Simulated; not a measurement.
# RbF3V, PBEsol with spin-orbit coupling: a self-consistent calculation at fixed positions

Program: an electronic-structure code (development build), plane waves with its own PAW datasets. The cell is strained, with displaced atoms. It was generated, and needn't be a real material.

## Input

Lengths are in Å, energies in eV and positions fractional. Keys for the starting density, mixing and convergence are left out.

```yaml
crystal:
  lattice:
    - [4.303772, 0.04199, 0.107702]
    - [0.04199, 4.232226, -0.00796]
    - [0.107702, -0.00796, 3.923112]
  atoms:
    - { symbol: Rb, position: [0.03166, 0.997404, 0.014669] }
    - { symbol: F, position: [0.523161, 0.54527, 0.00498] }
    - { symbol: F, position: [0.014973, 0.508521, 0.466407] }
    - { symbol: F, position: [0.490118, 0.016141, 0.510133] }
    - { symbol: V, position: [0.48886, 0.50768, 0.487376], spin: 2, spin_axis: [0.02744, -0.00203, 0.99962] }
kpoints:
  mp_grid: { grid: [4, 4, 5], shift: [0.0, 0.5, 0.5] }
magnetization:
  noncollinear: true
  spin_orbit: true
scf:
  occupations: { method: gaussian, width: 0.052 }
hamiltonian:
  pseudopotentials: { kind: paw_fr }
  xc: pbesol
basis:
  ecutwfc: 420
```

## Result

- Free energy: -8508.4250 eV per cell, -1701.6850 eV per atom (its zero depends on the PAW datasets)
- Energy extrapolated to zero smearing: -8508.4250 eV per cell
- Valence electrons: 43
- k-points at the start of the run: 80
- Spin: spinor wavefunctions
- Total spin moment of the cell: about (0.1, 0.0, 3.0) μB

Electrons near each atom are the smooth valence density's integral over a sphere (radii in Å: Rb 1.40, F 0.96, V 1.40). The spheres may overlap, only waves up to 11 Å⁻¹ are summed, and the values aren't ionic charges. The spin moments are the program's own, under a smooth weight round each atom that overlaps its neighbours', so an atom can show some of a neighbour's spin and they needn't add up to the total.

| Atom | Electrons | Spin moment (x, y, z), μB |
|---|---|---|
| Rb 1 | 7.50 | 0.00, 0.00, 0.01 |
| F 2 | 6.76 | 0.01, 0.00, 0.32 |
| F 3 | 6.71 | 0.01, 0.00, 0.18 |
| F 4 | 6.71 | 0.01, 0.00, 0.19 |
| V 5 | 12.46 | 0.07, -0.01, 2.39 |

Long-wave Fourier components of the smooth valence density, as its integral over the cell times exp(-iG·r), in electrons:

| h k l | d, Å | Re | Im |
|---|---|---|---|
| 1 0 0 | 4.299 | -10.5 | -1.97 |
| 0 1 0 | 4.232 | -10.2 | 2.04 |
| 0 0 1 | 3.919 | -10.2 | -2.37 |
| 1 1 0 | 3.046 | 6.66 | -1.85 |
| 1 -1 0 | 2.986 | 6.88 | 0.20 |
| 1 0 1 | 2.975 | 6.85 | 0.39 |
| 0 1 -1 | 2.882 | 6.63 | -0.46 |
| 0 1 1 | 2.869 | 6.94 | 3.36 |
| 1 0 -1 | 2.823 | 6.77 | 2.41 |
| 1 1 1 | 2.445 | 9.64 | -3.90 |
| 1 -1 1 | 2.422 | 10.0 | -0.51 |
| 1 1 -1 | 2.366 | 9.22 | -3.22 |
| 1 -1 -1 | 2.331 | 9.38 | 0.07 |
| 2 0 0 | 2.149 | 20.9 | -1.49 |

This state isn't known to be the ground state.
